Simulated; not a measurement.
# IrNa, PBE: a self-consistent calculation at fixed positions

Program: an electronic-structure code (development build), plane waves with its own PAW datasets. The cell is a known structure type with other elements put in, then strained and with its atoms displaced. It was generated, and needn't be a real material.

## Input

Lengths are in Å, energies in eV and positions fractional. Keys for the starting density, mixing and convergence are left out.

```yaml
crystal:
  lattice:
    - [0.065451, 2.719953, 2.724385]
    - [2.715148, 0.121299, 2.668537]
    - [2.786896, 2.735852, 0.049552]
  atoms:
    - { symbol: Ir, position: [0.993281, 0.00783, 0.000469] }
    - { symbol: Na, position: [0.483248, 0.508664, 0.501228] }
kpoints:
  mp_grid: { grid: [6, 6, 6], shift: [0.5, 0.5, 0.5] }
magnetization:
  spin_polarized: false
scf:
  occupations: { method: fermi_dirac }
  lower_state_search: "off"
hamiltonian:
  pseudopotentials: { kind: paw }
  xc: pbe
basis:
  ecutwfc: 420
```

## Result

- Free energy: -13417.9181 eV per cell, -6708.9591 eV per atom (its zero depends on the PAW datasets)
- Energy extrapolated to zero smearing: -13417.8556 eV per cell
- Valence electrons: 26
- k-points at the start of the run: 108
- Spin: not polarised

Electrons near each atom are the smooth valence density's integral over a sphere (radii in Å: Ir 1.40, Na 1.40). The spheres may overlap, only waves up to 11 Å⁻¹ are summed, and the values aren't ionic charges.

| Atom | Electrons |
|---|---|
| Ir 1 | 15.57 |
| Na 2 | 8.76 |

Long-wave Fourier components of the smooth valence density, as its integral over the cell times exp(-iG·r), in electrons:

| h k l | d, Å | Re | Im |
|---|---|---|---|
| 1 1 1 | 3.192 | 3.70 | -0.40 |
| 0 0 1 | 3.113 | 3.53 | 0.02 |
| 1 0 0 | 3.091 | 3.52 | -0.28 |
| 0 1 0 | 3.004 | 3.30 | -0.13 |
| 0 1 1 | 2.716 | 15.3 | -0.86 |
| 1 1 0 | 2.670 | 15.1 | 0.26 |
| 1 0 1 | 2.663 | 15.0 | 0.95 |
| 1 1 2 | 1.952 | 10.7 | 0.11 |
| 2 1 1 | 1.924 | 10.4 | 0.93 |
| 1 0 -1 | 1.908 | 10.4 | 0.82 |
| 1 2 1 | 1.900 | 10.3 | -0.37 |
| 1 -1 0 | 1.855 | 9.94 | 1.25 |
| 0 1 -1 | 1.849 | 9.95 | -0.46 |
| 1 2 2 | 1.660 | -0.62 | -0.16 |

This state isn't known to be the ground state.
